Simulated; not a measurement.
# SnNi2Cu, r2SCAN +U: a self-consistent calculation at fixed positions

Program: an electronic-structure code (development build), plane waves with its own PAW datasets. The cell is a slab in vacuum. It was generated, and needn't be a real material.

## Input

Lengths are in Å, energies in eV and positions fractional. Keys for the starting density, mixing and convergence are left out.

```yaml
crystal:
  lattice:
    - [4.261401, 0.0, 0.0]
    - [0.004811, -5.997504, 0.0]
    - [0.0, 0.0, 17.08493719]
  atoms:
    - { symbol: Sn, position: [0.750327, 0.748456, 0.50170499] }
    - { symbol: Ni, position: [0.256063, 0.495524, 0.50209371] }
    - { symbol: Ni, position: [0.23703, 0.999005, 0.49751427] }
    - { symbol: Cu, position: [0.712621, 0.24748, 0.50248573] }
kpoints:
  mp_grid: { grid: [4, 3, 1], shift: [0.0, 0.0, 0.0] }
magnetization:
  spin_polarized: false
scf:
  occupations: { method: fermi_dirac }
  lower_state_search: "off"
hamiltonian:
  pseudopotentials: { kind: paw }
  xc: r2scan
  hubbard:
    projectors: all-electron-ortho-atomic
    sites:
      - { species: Cu, l: d, u_eff: 4.54 }
      - { species: Ni, l: d, u_eff: 2.26 }
efield:
  axis: 3
  dipole_correction: true
basis:
  ecutwfc: 500
```

## Result

- Free energy: -24353.5148 eV per cell, -6088.3787 eV per atom (its zero depends on the PAW datasets)
- Energy extrapolated to zero smearing: -24353.4671 eV per cell
- Valence electrons: 69
- k-points at the start of the run: 7
- Spin: not polarised

Electrons near each atom are the smooth valence density's integral over a sphere (radii in Å: Sn 1.40, Ni 1.38, Cu 1.40). The spheres may overlap, only waves up to 11 Å⁻¹ are summed, and the values aren't ionic charges.

| Atom | Electrons |
|---|---|
| Sn 1 | 12.21 |
| Ni 2 | 17.33 |
| Ni 3 | 17.34 |
| Cu 4 | 18.31 |

Eigenvalues of the Hubbard occupation matrices (for one spin):

- Ni 2 3d: 0.84 0.86 0.92 0.93 0.97
- Ni 3 3d: 0.84 0.86 0.92 0.93 0.97
- Cu 4 3d: 0.97 0.99 0.99 1.00 1.00

Long-wave Fourier components of the smooth valence density, as its integral over the cell times exp(-iG·r), in electrons:

| h k l | d, Å | Re | Im |
|---|---|---|---|
| 0 0 1 | 17.085 | -68.2 | 0.40 |
| 0 0 2 | 8.543 | 65.8 | -0.76 |
| 0 1 0 | 5.997 | 0.17 | -6.23 |
| 0 0 3 | 5.695 | -62.2 | 1.08 |
| 0 1 1 | 5.659 | -0.01 | 5.79 |
| 0 1 -1 | 5.659 | -0.33 | 6.72 |
| 0 1 2 | 4.909 | -0.15 | -5.44 |
| 0 1 -2 | 4.909 | 0.48 | -7.25 |
| 0 0 4 | 4.271 | 58.0 | -1.33 |
| 1 0 0 | 4.261 | -3.17 | -4.80 |
| 1 0 1 | 4.135 | 2.77 | 4.72 |
| 1 0 -1 | 4.135 | 3.53 | 4.90 |
| 0 1 3 | 4.130 | 0.30 | 5.15 |
| 0 1 -3 | 4.130 | -0.62 | 7.76 |

This state isn't known to be the ground state.
